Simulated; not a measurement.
# MnCd2, a composed functional: a self-consistent calculation at fixed positions

Program: an electronic-structure code (development build), plane waves with its own PAW datasets. The cell is a known structure type with other elements put in, at an estimated volume. It was generated, and needn't be a real material.

## Input

Lengths are in Å, energies in eV and positions fractional. Keys for the starting density, mixing and convergence are left out.

```yaml
crystal:
  lattice:
    - [3.561437, 0.0, 0.0]
    - [-1.780718, 3.084299, 0.0]
    - [0.0, 0.0, 5.838702]
  atoms:
    - { symbol: Mn, position: [0.0, 0.0, 0.0] }
    - { symbol: Cd, position: [0.33333, 0.66667, 0.25] }
    - { symbol: Cd, position: [0.66667, 0.33333, 0.75] }
kpoints:
  mp_grid: { grid: [6, 6, 3], shift: [0.0, 0.0, 0.0] }
magnetization:
  spin_polarized: false
scf:
  occupations: { method: tetrahedron }
  lower_state_search: "off"
hamiltonian:
  pseudopotentials: { kind: paw }
  xc: { exchange: r2scan, correlation: pbe }
basis:
  ecutwfc: 500
```

## Result

- Free energy: -20434.6725 eV per cell, -6811.5575 eV per atom (its zero depends on the PAW datasets)
- Valence electrons: 55
- k-points at the start of the run: 17
- Spin: not polarised

Electrons near each atom are the smooth valence density's integral over a sphere (radii in Å: Mn 1.40, Cd 1.40). The spheres may overlap, only waves up to 11 Å⁻¹ are summed, and the values aren't ionic charges.

| Atom | Electrons |
|---|---|
| Mn 1 | 14.57 |
| Cd 2 | 18.86 |
| Cd 3 | 18.86 |

Long-wave Fourier components of the smooth valence density, as its integral over the cell times exp(-iG·r), in electrons:

| h k l | d, Å | Re | Im |
|---|---|---|---|
| 0 0 1 | 5.839 | 13.5 | 0.00 |
| 0 1 0 | 3.084 | -3.06 | 0.00 |
| 1 0 0 | 3.084 | -3.06 | 0.00 |
| 1 -1 0 | 3.084 | -3.06 | 0.00 |
| 0 0 2 | 2.919 | -16.3 | 0.00 |
| 0 1 1 | 2.727 | 31.4 | 0.00 |
| 0 1 -1 | 2.727 | -12.0 | 0.00 |
| 1 0 1 | 2.727 | -12.0 | 0.00 |
| 1 0 -1 | 2.727 | 31.4 | 0.00 |
| 1 -1 1 | 2.727 | 31.4 | 0.00 |
| 1 -1 -1 | 2.727 | -12.0 | 0.00 |
| 0 1 2 | 2.120 | 17.9 | 0.00 |
| 0 1 -2 | 2.120 | 17.8 | 0.00 |
| 1 0 2 | 2.120 | 17.8 | 0.00 |

This state isn't known to be the ground state.
